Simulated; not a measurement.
# DyPr3, r2SCAN: a self-consistent calculation at fixed positions

Program: an electronic-structure code (development build), plane waves with its own PAW datasets. The cell is a known structure type with other elements put in, then strained and with its atoms displaced. It was generated, and needn't be a real material.

## Input

Lengths are in Å, energies in eV and positions fractional. Keys for the starting density, mixing and convergence are left out.

```yaml
crystal:
  lattice:
    - [5.68729, 0.120828, 0.07281]
    - [0.120828, 5.97684, -0.015903]
    - [0.07281, -0.015903, 5.705765]
  atoms:
    - { symbol: Dy, position: [0.018989, 0.977258, 0.978787] }
    - { symbol: Pr, position: [0.025441, 0.497366, 0.486287] }
    - { symbol: Pr, position: [0.495953, 0.994534, 0.495446] }
    - { symbol: Pr, position: [0.483772, 0.505803, 0.010896] }
kpoints:
  mp_grid: { grid: [3, 3, 3], shift: [0.5, 0.5, 0.5] }
magnetization:
  spin_polarized: false
scf:
  occupations: { method: gaussian, width: 0.0339 }
  lower_state_search: standard
hamiltonian:
  pseudopotentials: { kind: paw }
  xc: r2scan
basis:
  ecutwfc: 500
```

## Result

- Free energy: -31452.4308 eV per cell, -7863.1077 eV per atom (its zero depends on the PAW datasets)
- Energy extrapolated to zero smearing: -31452.4099 eV per cell
- Valence electrons: 59
- k-points at the start of the run: 14
- Spin: not polarised

Electrons near each atom are the smooth valence density's integral over a sphere (radii in Å: Dy 1.40, Pr 1.40). The spheres may overlap, only waves up to 11 Å⁻¹ are summed, and the values aren't ionic charges.

| Atom | Electrons |
|---|---|
| Dy 1 | 17.67 |
| Pr 2 | 10.29 |
| Pr 3 | 10.29 |
| Pr 4 | 10.30 |

Long-wave Fourier components of the smooth valence density, as its integral over the cell times exp(-iG·r), in electrons:

| h k l | d, Å | Re | Im |
|---|---|---|---|
| 0 1 0 | 5.973 | 6.98 | 3.05 |
| 0 0 1 | 5.704 | 7.03 | 0.45 |
| 1 0 0 | 5.682 | 6.97 | -4.94 |
| 1 1 0 | 4.205 | 7.30 | 1.55 |
| 0 1 -1 | 4.138 | 7.19 | -0.70 |
| 0 1 1 | 4.112 | 6.66 | 5.24 |
| 1 0 1 | 4.079 | 7.22 | 0.94 |
| 1 -1 0 | 4.034 | 6.73 | -1.39 |
| 1 0 -1 | 3.975 | 7.08 | -3.16 |
| 1 1 1 | 3.409 | 32.8 | 2.32 |
| 1 1 -1 | 3.361 | 32.3 | -1.89 |
| 1 -1 1 | 3.329 | 32.2 | -1.74 |
| 1 -1 -1 | 3.259 | 30.3 | -5.66 |
| 0 2 0 | 2.986 | 28.6 | 3.70 |

This state isn't known to be the ground state.
